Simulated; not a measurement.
# Nd4Mg8, PBE +U: a self-consistent calculation at fixed positions

Program: an electronic-structure code (development build), plane waves with its own PAW datasets. The cell matches entry 1523878 of the Crystallography Open Database, at 1.037 times its volume per atom.

## Input

Lengths are in Å, energies in eV and positions fractional. Keys for the starting density, mixing and convergence are left out.

```yaml
crystal:
  lattice:
    - [0.0, 4.38434484, 4.38434484]
    - [8.76868968, 0.0, 8.76868968]
    - [4.38434484, 4.38434484, 0.0]
  atoms:
    - { symbol: Nd, position: [0.0, 0.0, 0.0], spin: 3.0 }
    - { symbol: Nd, position: [0.0, 0.5, 0.0], spin: -3.0 }
    - { symbol: Nd, position: [0.25, 0.125, 0.25], spin: 3.0 }
    - { symbol: Nd, position: [0.25, 0.625, 0.25], spin: -3.0 }
    - { symbol: Mg, position: [0.625, 0.3125, 0.625] }
    - { symbol: Mg, position: [0.625, 0.8125, 0.625] }
    - { symbol: Mg, position: [0.125, 0.3125, 0.625] }
    - { symbol: Mg, position: [0.125, 0.8125, 0.625] }
    - { symbol: Mg, position: [0.625, 0.3125, 0.125] }
    - { symbol: Mg, position: [0.625, 0.8125, 0.125] }
    - { symbol: Mg, position: [0.625, 0.0625, 0.625] }
    - { symbol: Mg, position: [0.625, 0.5625, 0.625] }
kpoints:
  mp_grid: { grid: [4, 2, 4], shift: [0.0, 0.5, 0.0] }
magnetization:
  spin_polarized: true
scf:
  occupations: { method: fermi_dirac }
hamiltonian:
  pseudopotentials: { kind: paw }
  xc: pbe
  hubbard:
    projectors: all-electron-ortho-atomic
    sites: [{ species: Nd, l: f, u_eff: 5.61 }]
basis:
  ecutwfc: 420
```

## Result

- Free energy: -44712.9473 eV per cell, -3726.0789 eV per atom (its zero depends on the PAW datasets)
- Energy extrapolated to zero smearing: -44712.7244 eV per cell
- Valence electrons: 136
- k-points at the start of the run: 5
- Spin: collinear
- Total spin moment of the cell: about 0.0 μB

Electrons near each atom are the smooth valence density's integral over a sphere (radii in Å: Nd 1.40, Mg 1.40). The spheres may overlap, only waves up to 11 Å⁻¹ are summed, and the values aren't ionic charges. The spin moments are the program's own, from other spheres that don't overlap.

| Atom | Electrons | Spin moment, μB |
|---|---|---|
| Nd 1 | 11.40 | 3.35 |
| Nd 2 | 11.40 | -3.35 |
| Nd 3 | 11.40 | 3.35 |
| Nd 4 | 11.40 | -3.35 |
| Mg 5 | 8.89 | 0.00 |
| Mg 6 | 8.89 | 0.00 |
| Mg 7 | 8.89 | 0.00 |
| Mg 8 | 8.89 | 0.00 |
| Mg 9 | 8.89 | 0.00 |
| Mg 10 | 8.89 | 0.00 |
| Mg 11 | 8.89 | 0.00 |
| Mg 12 | 8.89 | 0.00 |

Long-wave Fourier components of the smooth valence density, as its integral over the cell times exp(-iG·r), in electrons:

| h k l | d, Å | Re | Im |
|---|---|---|---|
| 0 0 1 | 5.063 | -3.80 | 3.80 |
| 0 2 0 | 5.063 | -3.79 | 3.79 |
| 1 0 0 | 5.063 | -3.80 | 3.80 |
| 1 2 1 | 5.063 | -3.80 | -3.80 |
| 0 2 -1 | 3.100 | 26.7 | 0.00 |
| 1 0 -1 | 3.100 | 26.6 | 0.00 |
| 1 2 2 | 3.100 | 26.6 | 0.00 |
| 1 4 1 | 3.100 | 26.7 | 0.00 |
| 1 -2 0 | 3.100 | 26.7 | 0.00 |
| 2 2 1 | 3.100 | 26.6 | 0.00 |
| 1 2 -1 | 2.644 | 29.8 | -29.8 |
| 1 4 0 | 2.644 | 29.8 | 29.8 |
| 1 4 2 | 2.644 | 29.8 | -29.8 |
| 2 2 0 | 2.644 | 29.7 | 29.7 |

This state isn't known to be the ground state. An open f shell has many self-consistent states, and a run often ends in a higher one.
